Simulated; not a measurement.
# OsO3Ba, PBE: a self-consistent calculation at fixed positions

Program: an electronic-structure code (development build), plane waves with its own PAW datasets. The cell is a known structure type with other elements put in, at an estimated volume. It was generated, and needn't be a real material.

## Input

Lengths are in Å, energies in eV and positions fractional. Keys for the starting density, mixing and convergence are left out.

```yaml
crystal:
  lattice:
    - [4.00878057, 0.0, 0.0]
    - [0.0, 4.00878057, 0.0]
    - [0.0, 0.0, 4.00878057]
  atoms:
    - { symbol: Os, position: [0.0, 0.0, 0.0], spin: 4.0 }
    - { symbol: O, position: [0.5, 0.0, 0.0] }
    - { symbol: O, position: [0.0, 0.5, 0.0] }
    - { symbol: O, position: [0.0, 0.0, 0.5] }
    - { symbol: Ba, position: [0.5, 0.5, 0.5] }
kpoints:
  mp_grid: { grid: [5, 5, 5], shift: [0.5, 0.5, 0.5] }
magnetization:
  spin_polarized: true
scf:
  occupations: { method: fermi_dirac, width: 0.0279 }
hamiltonian:
  pseudopotentials: { kind: paw }
  xc: pbe
basis:
  ecutwfc: 420
```

## Result

- Free energy: -19037.2878 eV per cell, -3807.4576 eV per atom (its zero depends on the PAW datasets)
- Energy extrapolated to zero smearing: -19037.2858 eV per cell
- Valence electrons: 44
- k-points at the start of the run: 10
- Spin: collinear
- Total spin moment of the cell: about -0.8 μB

Electrons near each atom are the smooth valence density's integral over a sphere (radii in Å: Os 1.40, O 0.95, Ba 1.40). The spheres may overlap, only waves up to 11 Å⁻¹ are summed, and the values aren't ionic charges. The spin moments are the program's own, from other spheres that don't overlap.

| Atom | Electrons | Spin moment, μB |
|---|---|---|
| Os 1 | 15.33 | -0.36 |
| O 2 | 5.74 | -0.08 |
| O 3 | 5.74 | -0.08 |
| O 4 | 5.74 | -0.08 |
| Ba 5 | 7.45 | 0.00 |

Long-wave Fourier components of the smooth valence density, as its integral over the cell times exp(-iG·r), in electrons:

| h k l | d, Å | Re | Im |
|---|---|---|---|
| 0 0 1 | 4.009 | 11.1 | 0.00 |
| 0 1 0 | 4.009 | 11.1 | 0.00 |
| 1 0 0 | 4.009 | 11.1 | 0.00 |
| 0 1 1 | 2.835 | 7.17 | 0.00 |
| 0 1 -1 | 2.835 | 7.17 | 0.00 |
| 1 0 1 | 2.835 | 7.17 | 0.00 |
| 1 0 -1 | 2.835 | 7.17 | 0.00 |
| 1 1 0 | 2.835 | 7.17 | 0.00 |
| 1 -1 0 | 2.835 | 7.17 | 0.00 |
| 1 1 1 | 2.314 | -6.07 | 0.00 |
| 1 1 -1 | 2.314 | -6.07 | 0.00 |
| 1 -1 1 | 2.314 | -6.07 | 0.00 |
| 1 -1 -1 | 2.314 | -6.07 | 0.00 |
| 0 0 2 | 2.004 | 15.1 | 0.00 |

This state isn't known to be the ground state.
